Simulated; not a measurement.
# Ag3Au3La3, PBE: a self-consistent calculation at fixed positions

Program: an electronic-structure code (development build), plane waves with its own PAW datasets. The cell is a known structure type with other elements put in, then strained and with its atoms displaced. It was generated, and needn't be a real material.

## Input

Lengths are in Å, energies in eV and positions fractional. Keys for the starting density, mixing and convergence are left out.

```yaml
crystal:
  lattice:
    - [3.925525, 6.732477, 0.037982]
    - [-4.054772, 6.807098, 0.146239]
    - [-0.057268, 0.056264, 4.253665]
  atoms:
    - { symbol: Ag, position: [0.743735, 0.248004, 0.506814] }
    - { symbol: Ag, position: [0.253409, 0.002663, 0.502482] }
    - { symbol: Ag, position: [0.993481, 0.74896, 0.501564] }
    - { symbol: Au, position: [0.003574, 0.988506, 0.981257] }
    - { symbol: La, position: [0.395265, 0.589746, 0.004593] }
    - { symbol: La, position: [0.596533, 0.992543, 0.997686] }
    - { symbol: La, position: [0.002429, 0.40864, 0.998488] }
    - { symbol: Au, position: [0.670403, 0.660309, 0.504094] }
    - { symbol: Au, position: [0.339381, 0.337986, 0.505341] }
kpoints:
  mp_grid: { grid: [3, 3, 4], shift: [0.0, 0.5, 0.5] }
magnetization:
  spin_polarized: false
scf:
  occupations: { method: fermi_dirac }
  lower_state_search: "off"
hamiltonian:
  pseudopotentials: { kind: paw }
  xc: pbe
basis:
  ecutwfc: 420
```

## Result

- Free energy: -80975.2785 eV per cell, -8997.2532 eV per atom (its zero depends on the PAW datasets)
- Energy extrapolated to zero smearing: -80975.1612 eV per cell
- Valence electrons: 147
- k-points at the start of the run: 18
- Spin: not polarised

Electrons near each atom are the smooth valence density's integral over a sphere (radii in Å: Ag 1.40, Au 1.40, La 1.40). The spheres may overlap, only waves up to 11 Å⁻¹ are summed, and the values aren't ionic charges.

| Atom | Electrons |
|---|---|
| Ag 1 | 18.01 |
| Ag 2 | 18.00 |
| Ag 3 | 18.04 |
| Au 4 | 17.83 |
| La 5 | 8.16 |
| La 6 | 8.14 |
| La 7 | 8.13 |
| Au 8 | 17.86 |
| Au 9 | 17.88 |

Long-wave Fourier components of the smooth valence density, as its integral over the cell times exp(-iG·r), in electrons:

| h k l | d, Å | Re | Im |
|---|---|---|---|
| 0 1 0 | 6.928 | 10.5 | 1.20 |
| 1 0 0 | 6.818 | 10.8 | 0.35 |
| 1 1 0 | 6.767 | 11.1 | 2.99 |
| 0 0 1 | 4.251 | -42.0 | 3.64 |
| 1 -1 0 | 3.989 | 20.9 | -20.3 |
| 1 2 0 | 3.958 | 20.1 | -18.6 |
| 2 1 0 | 3.896 | 18.1 | 17.0 |
| 0 1 1 | 3.684 | 10.5 | 3.06 |
| 1 1 1 | 3.644 | 9.22 | 1.69 |
| 1 0 -1 | 3.623 | 11.0 | -2.99 |
| 1 0 1 | 3.592 | 10.1 | -0.18 |
| 0 1 -1 | 3.566 | 9.21 | -0.07 |
| 1 1 -1 | 3.558 | 9.37 | -1.41 |
| 0 2 0 | 3.464 | -3.34 | 1.27 |

This state isn't known to be the ground state.
